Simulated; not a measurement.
# O8Zn2Ag4Ge2, r2SCAN: a self-consistent calculation at fixed positions

Program: an electronic-structure code (development build), plane waves with its own PAW datasets. The cell is a slab in vacuum. It was generated, and needn't be a real material.

## Input

Lengths are in Å, energies in eV and positions fractional. Keys for the starting density, mixing and convergence are left out.

```yaml
crystal:
  lattice:
    - [7.161688, 0.0, 0.0]
    - [0.22161, 5.64071, 0.0]
    - [0.0, 0.0, 20.89739015]
  atoms:
    - { symbol: O, position: [0.263955, 0.798173, 0.53979259] }
    - { symbol: O, position: [0.768273, 0.248753, 0.41254188] }
    - { symbol: Zn, position: [0.010784, 0.217019, 0.46377451] }
    - { symbol: Zn, position: [0.505124, 0.797849, 0.59325064] }
    - { symbol: O, position: [0.746891, 0.649471, 0.57380114] }
    - { symbol: O, position: [0.239875, 0.376811, 0.43731623] }
    - { symbol: O, position: [0.549746, 0.163898, 0.55299233] }
    - { symbol: O, position: [0.022084, 0.919173, 0.42316543] }
    - { symbol: Ag, position: [0.738123, 0.697279, 0.46183191] }
    - { symbol: Ag, position: [0.240872, 0.300082, 0.58137492] }
    - { symbol: Ge, position: [0.222736, 0.679803, 0.46748661] }
    - { symbol: Ge, position: [0.754734, 0.342609, 0.58244551] }
    - { symbol: O, position: [0.899083, 0.152764, 0.54764463] }
    - { symbol: O, position: [0.419337, 0.860046, 0.40674936] }
    - { symbol: Ag, position: [0.516434, 0.202232, 0.46649963] }
    - { symbol: Ag, position: [0.983543, 0.818293, 0.59318141] }
kpoints:
  mp_grid: { grid: [3, 3, 1], shift: [0.0, 0.5, 0.0] }
magnetization:
  spin_polarized: false
scf:
  occupations: { method: fermi_dirac, width: 0.0182 }
  lower_state_search: "off"
hamiltonian:
  pseudopotentials: { kind: paw }
  xc: r2scan
efield:
  axis: 3
  dipole_correction: true
  amplitude: -0.038
basis:
  ecutwfc: 500
```

## Result

- Free energy: -50203.3980 eV per cell, -3137.7124 eV per atom (its zero depends on the PAW datasets)
- Energy extrapolated to zero smearing: -50203.3842 eV per cell
- Valence electrons: 176
- k-points at the start of the run: 5
- Spin: not polarised

Electrons near each atom are the smooth valence density's integral over a sphere (radii in Å: O 0.95, Zn 1.40, Ag 1.40, Ge 1.40). The spheres may overlap, only waves up to 11 Å⁻¹ are summed, and the values aren't ionic charges.

| Atom | Electrons |
|---|---|
| O 1 | 5.77 |
| O 2 | 5.40 |
| Zn 3 | 11.86 |
| Zn 4 | 11.19 |
| O 5 | 5.80 |
| O 6 | 5.63 |
| O 7 | 5.73 |
| O 8 | 5.49 |
| Ag 9 | 17.79 |
| Ag 10 | 17.82 |
| Ge 11 | 13.84 |
| Ge 12 | 14.55 |
| O 13 | 5.86 |
| O 14 | 5.36 |
| Ag 15 | 18.34 |
| Ag 16 | 18.13 |

Long-wave Fourier components of the smooth valence density, as its integral over the cell times exp(-iG·r), in electrons:

| h k l | d, Å | Re | Im |
|---|---|---|---|
| 0 0 1 | 20.897 | -159 | 15.3 |
| 0 0 2 | 10.449 | 114 | -22.9 |
| 1 0 0 | 7.156 | 2.54 | 5.00 |
| 0 0 3 | 6.966 | -54.6 | 18.6 |
| 1 0 1 | 6.770 | -2.65 | -0.11 |
| 1 0 -1 | 6.770 | -0.47 | -8.62 |
| 1 0 2 | 5.904 | 0.76 | -4.11 |
| 1 0 -2 | 5.904 | -2.71 | 9.46 |
| 0 1 0 | 5.641 | 3.77 | -2.29 |
| 0 1 1 | 5.446 | -4.77 | 1.76 |
| 0 1 -1 | 5.446 | -0.97 | 4.68 |
| 0 0 4 | 5.224 | -1.55 | -3.26 |
| 1 0 3 | 4.992 | 2.44 | 6.22 |
| 1 0 -3 | 4.992 | 5.78 | -7.18 |

This state isn't known to be the ground state.
